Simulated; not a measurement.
# Ir2O6K2, r2SCAN: a self-consistent calculation at fixed positions

Program: an electronic-structure code (development build), plane waves with its own PAW datasets. The cell is a known structure type with other elements put in, at an estimated volume. It was generated, and needn't be a real material.

## Input

Lengths are in Å, energies in eV and positions fractional. Keys for the starting density, mixing and convergence are left out.

```yaml
crystal:
  lattice:
    - [3.89709443, 0.0, 0.0]
    - [0.0, 3.89709443, 0.0]
    - [0.0, 0.0, 7.79418886]
  atoms:
    - { symbol: Ir, position: [0.0, 0.0, 0.0], spin: 4.0 }
    - { symbol: Ir, position: [0.0, 0.0, 0.5], spin: 4.0 }
    - { symbol: O, position: [0.5, 0.0, 0.0] }
    - { symbol: O, position: [0.5, 0.0, 0.5] }
    - { symbol: O, position: [0.0, 0.5, 0.0] }
    - { symbol: O, position: [0.0, 0.5, 0.5] }
    - { symbol: O, position: [0.0, 0.0, 0.25] }
    - { symbol: O, position: [0.0, 0.0, 0.75] }
    - { symbol: K, position: [0.5, 0.5, 0.25] }
    - { symbol: K, position: [0.5, 0.5, 0.75] }
kpoints:
  mp_grid: { grid: [5, 5, 3], shift: [0.5, 0.5, 0.0] }
magnetization:
  spin_polarized: true
scf:
  occupations: { method: fermi_dirac }
hamiltonian:
  pseudopotentials: { kind: paw }
  xc: r2scan
basis:
  ecutwfc: 500
```

## Result

- Free energy: -30388.8944 eV per cell, -3038.8894 eV per atom (its zero depends on the PAW datasets)
- Energy extrapolated to zero smearing: -30388.7928 eV per cell
- Valence electrons: 88
- k-points at the start of the run: 12
- Spin: collinear
- Total spin moment of the cell: about 2.3 μB

Electrons near each atom are the smooth valence density's integral over a sphere (radii in Å: Ir 1.40, O 0.95, K 1.40). The spheres may overlap, only waves up to 11 Å⁻¹ are summed, and the values aren't ionic charges. The spin moments are the program's own, from other spheres that don't overlap.

| Atom | Electrons | Spin moment, μB |
|---|---|---|
| Ir 1 | 16.61 | 0.45 |
| Ir 2 | 16.61 | 0.45 |
| O 3 | 5.77 | 0.14 |
| O 4 | 5.77 | 0.14 |
| O 5 | 5.77 | 0.14 |
| O 6 | 5.77 | 0.14 |
| O 7 | 5.76 | 0.20 |
| O 8 | 5.76 | 0.20 |
| K 9 | 7.96 | 0.00 |
| K 10 | 7.96 | 0.00 |

Long-wave Fourier components of the smooth valence density, as its integral over the cell times exp(-iG·r), in electrons:

| h k l | d, Å | Re | Im |
|---|---|---|---|
| 0 0 2 | 3.897 | 21.4 | 0.00 |
| 0 1 0 | 3.897 | 21.4 | 0.00 |
| 1 0 0 | 3.897 | 21.4 | 0.00 |
| 0 1 2 | 2.756 | 18.6 | 0.00 |
| 0 1 -2 | 2.756 | 18.6 | 0.00 |
| 1 0 2 | 2.756 | 18.6 | 0.00 |
| 1 0 -2 | 2.756 | 18.6 | 0.00 |
| 1 1 0 | 2.756 | 18.5 | 0.00 |
| 1 -1 0 | 2.756 | 18.5 | 0.00 |
| 1 1 2 | 2.250 | -14.3 | 0.00 |
| 1 1 -2 | 2.250 | -14.3 | 0.00 |
| 1 -1 2 | 2.250 | -14.3 | 0.00 |
| 1 -1 -2 | 2.250 | -14.3 | 0.00 |
| 0 0 4 | 1.948 | 33.8 | 0.00 |

This state isn't known to be the ground state.
